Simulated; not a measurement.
# N2CP2Sr2, r2SCAN: a self-consistent calculation at fixed positions

Program: an electronic-structure code (development build), plane waves with its own PAW datasets. The cell is a known structure type with other elements put in, at an estimated volume. It was generated, and needn't be a real material.

## Input

Lengths are in Å, energies in eV and positions fractional. Keys for the starting density, mixing and convergence are left out.

```yaml
crystal:
  lattice:
    - [0.0, 4.05394, 0.0]
    - [4.588435, -2.02697, 0.0]
    - [0.943007, 0.0, -6.84944]
  atoms:
    - { symbol: "N", position: [0.1156, 0.2312, 0.5542] }
    - { symbol: "N", position: [0.8844, 0.7688, 0.4458] }
    - { symbol: C, position: [0.0, 0.0, 0.5] }
    - { symbol: P, position: [0.37041, 0.74082, 0.85173] }
    - { symbol: P, position: [0.62959, 0.25918, 0.14827] }
    - { symbol: Sr, position: [0.31766, 0.63532, 0.27079] }
    - { symbol: Sr, position: [0.68234, 0.36468, 0.72921] }
kpoints:
  mp_grid: { grid: [5, 4, 3], shift: [0.5, 0.0, 0.5] }
magnetization:
  spin_polarized: false
scf:
  occupations: { method: cold, width: 0.1015 }
  lower_state_search: "off"
hamiltonian:
  pseudopotentials: { kind: paw }
  xc: r2scan
basis:
  ecutwfc: 500
```

## Result

- Free energy: -9650.4943 eV per cell, -1378.6420 eV per atom (its zero depends on the PAW datasets)
- Energy extrapolated to zero smearing: -9650.4897 eV per cell
- Valence electrons: 44
- k-points at the start of the run: 31
- Spin: not polarised

Electrons near each atom are the smooth valence density's integral over a sphere (radii in Å: N 1.02, C 1.06, P 1.39, Sr 1.40). The spheres may overlap, only waves up to 11 Å⁻¹ are summed, and the values aren't ionic charges.

| Atom | Electrons |
|---|---|
| N 1 | 5.53 |
| N 2 | 5.53 |
| C 3 | 5.69 |
| P 4 | 4.18 |
| P 5 | 4.18 |
| Sr 6 | 8.23 |
| Sr 7 | 8.23 |

Long-wave Fourier components of the smooth valence density, as its integral over the cell times exp(-iG·r), in electrons:

| h k l | d, Å | Re | Im |
|---|---|---|---|
| 0 0 1 | 6.849 | -9.58 | 0.00 |
| 0 1 0 | 4.546 | -5.39 | 0.00 |
| 0 1 1 | 4.051 | 4.71 | 0.00 |
| 1 0 0 | 3.703 | 0.40 | 0.00 |
| 1 -1 0 | 3.703 | 0.41 | 0.00 |
| 0 1 -1 | 3.570 | -9.63 | 0.00 |
| 0 0 2 | 3.425 | -3.20 | 0.00 |
| 1 0 1 | 3.336 | -14.2 | 0.00 |
| 1 -1 -1 | 3.336 | -14.2 | 0.00 |
| 1 0 -1 | 3.184 | -3.41 | 0.00 |
| 1 -1 1 | 3.184 | -3.41 | 0.00 |
| 0 1 2 | 2.934 | -0.87 | 0.00 |
| 1 0 2 | 2.587 | 9.69 | 0.00 |
| 1 -1 -2 | 2.587 | 9.70 | 0.00 |

This state isn't known to be the ground state.
